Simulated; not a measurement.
# Bi3La, a composed functional: a self-consistent calculation at fixed positions

Program: an electronic-structure code (development build), plane waves with its own PAW datasets. The cell is a known structure type with other elements put in, then strained and with its atoms displaced. It was generated, and needn't be a real material.

## Input

Lengths are in Å, energies in eV and positions fractional. Keys for the starting density, mixing and convergence are left out.

```yaml
crystal:
  lattice:
    - [4.796274, 0.01319, -0.007716]
    - [0.01319, 4.795997, 0.019511]
    - [-0.007716, 0.019511, 4.773289]
  atoms:
    - { symbol: Bi, position: [0.055058, 0.489055, 0.453145] }
    - { symbol: Bi, position: [0.503048, 0.997256, 0.496084] }
    - { symbol: Bi, position: [0.517612, 0.535, 0.000484] }
    - { symbol: La, position: [0.97846, 0.010904, 0.98632] }
kpoints:
  mp_grid: { grid: [4, 4, 4], shift: [0.5, 0.0, 0.0] }
magnetization:
  spin_polarized: false
scf:
  occupations: { method: methfessel_paxton, width: 0.0155 }
  lower_state_search: "off"
hamiltonian:
  pseudopotentials: { kind: paw }
  xc: { exchange: { slater: 0.39, rpw86: 0.61 }, correlation: lda }
basis:
  ecutwfc: 420
```

## Result

- Free energy: -43419.4513 eV per cell, -10854.8628 eV per atom (its zero depends on the PAW datasets)
- Energy extrapolated to zero smearing: -43419.4513 eV per cell
- Valence electrons: 56
- k-points at the start of the run: 32
- Spin: not polarised

Electrons near each atom are the smooth valence density's integral over a sphere (radii in Å: Bi 1.40, La 1.40). The spheres may overlap, only waves up to 11 Å⁻¹ are summed, and the values aren't ionic charges.

| Atom | Electrons |
|---|---|
| Bi 1 | 13.01 |
| Bi 2 | 13.01 |
| Bi 3 | 13.01 |
| La 4 | 8.34 |

Long-wave Fourier components of the smooth valence density, as its integral over the cell times exp(-iG·r), in electrons:

| h k l | d, Å | Re | Im |
|---|---|---|---|
| 1 0 0 | 4.796 | -4.92 | -1.39 |
| 0 1 0 | 4.796 | -4.00 | 1.41 |
| 0 0 1 | 4.773 | -3.83 | -3.00 |
| 1 1 0 | 3.401 | -4.31 | -0.09 |
| 0 1 1 | 3.397 | -4.52 | 4.87 |
| 1 0 -1 | 3.389 | -2.35 | 6.19 |
| 1 -1 0 | 3.382 | -3.54 | 5.88 |
| 1 0 1 | 3.378 | -4.20 | 2.57 |
| 0 1 -1 | 3.369 | -4.23 | -0.72 |
| 1 1 1 | 2.774 | 24.7 | -1.54 |
| 1 -1 -1 | 2.770 | 23.3 | -3.91 |
| 1 1 -1 | 2.765 | 23.5 | -6.46 |
| 1 -1 1 | 2.749 | 24.6 | 0.80 |
| 2 0 0 | 2.398 | 18.6 | -4.64 |

This state isn't known to be the ground state.
